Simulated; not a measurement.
# Se4SnHgCu2, r2SCAN0: a self-consistent calculation at fixed positions

Program: an electronic-structure code (development build), plane waves with its own PAW datasets. The cell is a known structure type with other elements put in, then strained and with its atoms displaced. It was generated, and needn't be a real material.

## Input

Lengths are in Å, energies in eV and positions fractional. Keys for the starting density, mixing and convergence are left out.

```yaml
crystal:
  lattice:
    - [-0.126934, 5.888005, -0.053157]
    - [5.818985, -0.126934, 0.009191]
    - [2.837196, 2.931599, -5.88137]
  atoms:
    - { symbol: Se, position: [0.40027, 0.397806, 0.735734] }
    - { symbol: Se, position: [0.600427, 0.141785, 0.263919] }
    - { symbol: Se, position: [0.87277, 0.861446, 0.733997] }
    - { symbol: Se, position: [0.132745, 0.593431, 0.26718] }
    - { symbol: Sn, position: [0.501125, 0.496134, 0.996155] }
    - { symbol: Hg, position: [0.99769, 0.008401, 0.994516] }
    - { symbol: Cu, position: [0.755132, 0.259559, 0.490522] }
    - { symbol: Cu, position: [0.252918, 0.752262, 0.498615] }
kpoints:
  mp_grid: { grid: [2, 2, 2], shift: [0, 0, 0] }
magnetization:
  spin_polarized: false
scf:
  occupations: { method: fermi_dirac, width: 0.0806 }
hamiltonian:
  pseudopotentials: { kind: paw }
  xc: r2scan0
basis:
  ecutwfc: 500
```

## Result

The hybrid ran on the mesh above. Its free energy and density were then corrected to a 4×4×3 mesh, by adding the change that an r2SCAN run showed between the two meshes.

- Free energy: -55034.2705 eV per cell, -6879.2838 eV per atom (its zero depends on the PAW datasets)
- Valence electrons: 136
- k-points at the start of the run: 8
- Spin: not polarised

Electrons near each atom are the smooth valence density's integral over a sphere (radii in Å: Se 1.40, Sn 1.40, Hg 1.40, Cu 1.40). The spheres may overlap, only waves up to 11 Å⁻¹ are summed, and the values aren't ionic charges.

| Atom | Electrons |
|---|---|
| Se 1 | 15.21 |
| Se 2 | 15.14 |
| Se 3 | 15.17 |
| Se 4 | 15.13 |
| Sn 5 | 12.43 |
| Hg 6 | 18.54 |
| Cu 7 | 18.53 |
| Cu 8 | 18.51 |

Long-wave Fourier components of the smooth valence density, as the integral over the cell of the density times exp(-iG·r), in electrons:

| h k l | d, Å | Re | Im |
|---|---|---|---|
| 0 0 1 | 5.859 | -11.6 | -0.34 |
| 1 0 1 | 5.295 | 2.37 | 1.09 |
| 1 0 0 | 5.221 | 2.41 | 0.03 |
| 0 1 0 | 5.214 | -0.22 | -1.92 |
| 0 1 1 | 5.204 | 0.72 | -0.41 |
| 1 -1 0 | 4.228 | -6.70 | -0.95 |
| 1 1 1 | 4.049 | -7.07 | 1.48 |
| 1 -1 1 | 3.452 | 54.6 | 49.2 |
| 1 -1 -1 | 3.405 | 52.5 | -46.7 |
| 1 1 2 | 3.347 | 52.7 | -44.7 |
| 1 1 0 | 3.315 | 52.6 | 43.3 |
| 1 0 2 | 3.281 | 7.42 | 0.99 |
| 0 1 -1 | 3.246 | 11.1 | -1.95 |
| 0 1 2 | 3.239 | 10.3 | -0.28 |

This state isn't known to be the ground state.
